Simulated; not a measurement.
# Si4Ta4Ir4, a composed functional: a self-consistent calculation at fixed positions

Program: an electronic-structure code (development build), plane waves with its own PAW datasets. The cell is disordered. It was generated, and needn't be a real material.

## Input

Lengths are in Å, energies in eV and positions fractional. Keys for the starting density, mixing and convergence are left out.

```yaml
crystal:
  lattice:
    - [7.173913, 0.192182, 0.6096]
    - [0.065879, 5.467647, 0.058108]
    - [-0.082072, -1.373301, 5.123522]
  atoms:
    - { symbol: Si, position: [0.333764, 0.770315, 0.337468] }
    - { symbol: Si, position: [0.819025, 0.498734, 0.480456] }
    - { symbol: Si, position: [0.832627, 0.937193, 0.992367] }
    - { symbol: Si, position: [0.627699, 0.634482, 0.227205] }
    - { symbol: Ta, position: [0.298186, 0.908302, 0.914612] }
    - { symbol: Ta, position: [0.171963, 0.406001, 0.467357] }
    - { symbol: Ta, position: [0.417433, 0.393519, 0.882126] }
    - { symbol: Ta, position: [0.013082, 0.951003, 0.561447] }
    - { symbol: Ir, position: [0.046299, 0.614894, 0.084924] }
    - { symbol: Ir, position: [0.534689, 0.214777, 0.291221] }
    - { symbol: Ir, position: [0.634357, 0.930002, 0.643544] }
    - { symbol: Ir, position: [0.794203, 0.343865, 0.864549] }
kpoints:
  mp_grid: { grid: [3, 4, 4], shift: [0.0, 0.5, 0.5] }
magnetization:
  spin_polarized: false
scf:
  occupations: { method: fermi_dirac }
  lower_state_search: "off"
hamiltonian:
  pseudopotentials: { kind: paw }
  xc: { exchange: r2scan, correlation: pbe }
basis:
  ecutwfc: 500
```

## Result

- Free energy: -90109.3567 eV per cell, -7509.1131 eV per atom (its zero depends on the PAW datasets)
- Energy extrapolated to zero smearing: -90109.2129 eV per cell
- Valence electrons: 136
- k-points at the start of the run: 24
- Spin: not polarised

Electrons near each atom are the smooth valence density's integral over a sphere (radii in Å: Si 1.40, Ta 1.40, Ir 1.40). The spheres may overlap, only waves up to 11 Å⁻¹ are summed, and the values aren't ionic charges.

| Atom | Electrons |
|---|---|
| Si 1 | 3.90 |
| Si 2 | 3.80 |
| Si 3 | 3.65 |
| Si 4 | 4.22 |
| Ta 5 | 11.16 |
| Ta 6 | 11.17 |
| Ta 7 | 11.22 |
| Ta 8 | 11.28 |
| Ir 9 | 16.19 |
| Ir 10 | 16.00 |
| Ir 11 | 16.29 |
| Ir 12 | 16.37 |

Long-wave Fourier components of the smooth valence density, as the integral over the cell of the density times exp(-iG·r), in electrons:

| h k l | d, Å | Re | Im |
|---|---|---|---|
| 1 0 0 | 7.178 | -3.77 | 2.94 |
| 0 1 0 | 5.288 | -2.47 | -7.93 |
| 0 0 1 | 5.125 | 4.92 | 9.63 |
| 1 1 0 | 4.377 | -2.76 | 22.0 |
| 1 0 1 | 4.320 | -8.61 | -2.76 |
| 0 1 -1 | 4.254 | -15.1 | -8.89 |
| 1 -1 0 | 4.148 | -20.8 | -9.79 |
| 1 0 -1 | 4.037 | 11.2 | -2.77 |
| 1 -1 1 | 3.683 | -29.7 | -15.0 |
| 1 1 -1 | 3.637 | -5.46 | -13.2 |
| 2 0 0 | 3.589 | 7.28 | -10.9 |
| 0 1 1 | 3.290 | -16.7 | 11.2 |
| 1 1 1 | 3.087 | 23.3 | 0.18 |
| 2 1 0 | 3.050 | 8.20 | -4.31 |

This state isn't known to be the ground state.
